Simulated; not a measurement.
# Bi2Ru6Fe, a composed functional: a self-consistent calculation at fixed positions

Program: an electronic-structure code (development build), plane waves with its own PAW datasets. The cell is a known structure type with other elements put in, then strained and with its atoms displaced. It was generated, and needn't be a real material.

## Input

Lengths are in Å, energies in eV and positions fractional. Keys for the starting density, mixing and convergence are left out.

```yaml
crystal:
  lattice:
    - [3.615167, 6.268291, 8.5e-05]
    - [-3.602256, 6.260837, -0.007855]
    - [0.004028, -0.002276, 3.665374]
  atoms:
    - { symbol: Bi, position: [0.65593, 0.683337, 0.493883] }
    - { symbol: Bi, position: [0.351812, 0.334701, 0.528068] }
    - { symbol: Ru, position: [0.746176, 0.225182, 0.526495] }
    - { symbol: Ru, position: [0.239685, 0.982602, 0.533952] }
    - { symbol: Ru, position: [0.971252, 0.777455, 0.451249] }
    - { symbol: Ru, position: [0.40926, 0.615094, 0.001471] }
    - { symbol: Ru, position: [0.5922, 0.001405, 0.016773] }
    - { symbol: Ru, position: [0.979857, 0.40623, 0.052225] }
    - { symbol: Fe, position: [0.973028, 0.005029, 0.969033] }
kpoints:
  mp_grid: { grid: [3, 3, 5], shift: [0.5, 0.5, 0.5] }
magnetization:
  spin_polarized: false
scf:
  occupations: { method: fermi_dirac }
  lower_state_search: "off"
hamiltonian:
  pseudopotentials: { kind: paw }
  xc: { exchange: r2scan, correlation: pbesol }
basis:
  ecutwfc: 500
```

## Result

- Free energy: -64722.4610 eV per cell, -7191.3846 eV per atom (its zero depends on the PAW datasets)
- Energy extrapolated to zero smearing: -64722.2143 eV per cell
- Valence electrons: 142
- k-points at the start of the run: 23
- Spin: not polarised

Electrons near each atom are the smooth valence density's integral over a sphere (radii in Å: Bi 1.40, Ru 1.40, Fe 1.40). The spheres may overlap, only waves up to 11 Å⁻¹ are summed, and the values aren't ionic charges.

| Atom | Electrons |
|---|---|
| Bi 1 | 13.11 |
| Bi 2 | 13.00 |
| Ru 3 | 15.11 |
| Ru 4 | 14.92 |
| Ru 5 | 15.02 |
| Ru 6 | 14.95 |
| Ru 7 | 15.02 |
| Ru 8 | 14.82 |
| Fe 9 | 16.01 |

Long-wave Fourier components of the smooth valence density, as its integral over the cell times exp(-iG·r), in electrons:

| h k l | d, Å | Re | Im |
|---|---|---|---|
| 1 1 0 | 6.265 | 10.7 | 2.11 |
| 1 0 0 | 6.260 | 4.64 | 7.28 |
| 0 1 0 | 6.248 | 13.6 | 3.07 |
| 0 0 1 | 3.665 | -6.02 | -0.36 |
| 2 1 0 | 3.618 | 1.87 | -2.13 |
| 1 2 0 | 3.612 | 13.4 | 5.07 |
| 1 -1 0 | 3.609 | 6.75 | 4.78 |
| 1 1 -1 | 3.165 | 0.66 | -10.1 |
| 0 1 -1 | 3.165 | -3.74 | -5.61 |
| 1 0 1 | 3.165 | 6.60 | -2.63 |
| 1 1 1 | 3.162 | 3.35 | 4.35 |
| 1 0 -1 | 3.161 | 0.54 | 4.70 |
| 0 1 1 | 3.158 | 4.82 | 4.94 |
| 2 2 0 | 3.132 | 6.63 | 2.27 |

This state isn't known to be the ground state.
